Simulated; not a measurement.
# Pd2Cu2Se10Rb2, PBE: a self-consistent calculation at fixed positions

Program: an electronic-structure code (development build), plane waves with its own PAW datasets. The cell is strained, with displaced atoms. It was generated, and needn't be a real material.

## Input

Lengths are in Å, energies in eV and positions fractional. Keys for the starting density, mixing and convergence are left out.

```yaml
crystal:
  lattice:
    - [6.142753, 0.160983, -0.071691]
    - [0.187088, 7.414503, 0.123659]
    - [-1.979743, 0.100285, 8.858886]
  atoms:
    - { symbol: Pd, position: [0.518262, 0.024859, 0.497053] }
    - { symbol: Pd, position: [0.484734, 0.484677, 0.494804] }
    - { symbol: Cu, position: [0.114327, 0.208305, 0.613063] }
    - { symbol: Cu, position: [0.919668, 0.759301, 0.400508] }
    - { symbol: Se, position: [0.6945, 0.234299, 0.64314] }
    - { symbol: Se, position: [0.297788, 0.784368, 0.374154] }
    - { symbol: Se, position: [0.725505, 0.231976, 0.9089] }
    - { symbol: Se, position: [0.336078, 0.792782, 0.094606] }
    - { symbol: Se, position: [0.019784, 0.741395, 0.618527] }
    - { symbol: Se, position: [0.96786, 0.246727, 0.316944] }
    - { symbol: Se, position: [0.329335, 0.958776, 0.681043] }
    - { symbol: Se, position: [0.744645, 0.473866, 0.287949] }
    - { symbol: Se, position: [0.62171, 0.965059, 0.307792] }
    - { symbol: Se, position: [0.335653, 0.513191, 0.72118] }
    - { symbol: Rb, position: [0.195827, 0.295012, 0.032018] }
    - { symbol: Rb, position: [0.701977, 0.776139, 0.971016] }
kpoints:
  mp_grid: { grid: [3, 3, 2], shift: [0.0, 0.0, 0.0] }
magnetization:
  spin_polarized: false
scf:
  occupations: { method: fermi_dirac }
  lower_state_search: "off"
hamiltonian:
  pseudopotentials: { kind: paw }
  xc: pbe
basis:
  ecutwfc: 420
```

## Result

- Free energy: -88420.7979 eV per cell, -5526.2999 eV per atom (its zero depends on the PAW datasets)
- Energy extrapolated to zero smearing: -88420.7724 eV per cell
- Valence electrons: 252
- k-points at the start of the run: 10
- Spin: not polarised

Electrons near each atom are the smooth valence density's integral over a sphere (radii in Å: Pd 1.40, Cu 1.40, Se 1.40, Rb 1.40). The spheres may overlap, only waves up to 11 Å⁻¹ are summed, and the values aren't ionic charges.

| Atom | Electrons |
|---|---|
| Pd 1 | 18.20 |
| Pd 2 | 17.32 |
| Cu 3 | 18.48 |
| Cu 4 | 19.34 |
| Se 5 | 15.35 |
| Se 6 | 15.10 |
| Se 7 | 14.99 |
| Se 8 | 14.94 |
| Se 9 | 15.48 |
| Se 10 | 15.25 |
| Se 11 | 15.27 |
| Se 12 | 15.29 |
| Se 13 | 15.69 |
| Se 14 | 14.98 |
| Rb 15 | 7.50 |
| Rb 16 | 7.52 |

Long-wave Fourier components of the smooth valence density, as its integral over the cell times exp(-iG·r), in electrons:

| h k l | d, Å | Re | Im |
|---|---|---|---|
| 0 0 1 | 8.831 | -77.1 | -2.76 |
| 0 1 0 | 7.404 | 13.9 | 1.56 |
| 1 0 0 | 5.972 | -18.3 | -0.56 |
| 0 1 1 | 5.773 | 20.7 | -6.17 |
| 1 0 -1 | 5.580 | -26.3 | 10.0 |
| 0 1 -1 | 5.580 | -35.9 | -4.81 |
| 1 1 0 | 4.785 | 18.9 | -9.51 |
| 1 1 -1 | 4.527 | 27.0 | -26.1 |
| 1 -1 0 | 4.522 | -35.6 | 2.02 |
| 1 0 1 | 4.490 | 22.6 | 0.62 |
| 0 0 2 | 4.416 | 5.36 | -2.50 |
| 1 -1 -1 | 4.389 | -10.5 | 10.6 |
| 1 0 -2 | 4.021 | 33.7 | -3.20 |
| 1 1 1 | 3.947 | -17.5 | -0.06 |

This state isn't known to be the ground state.
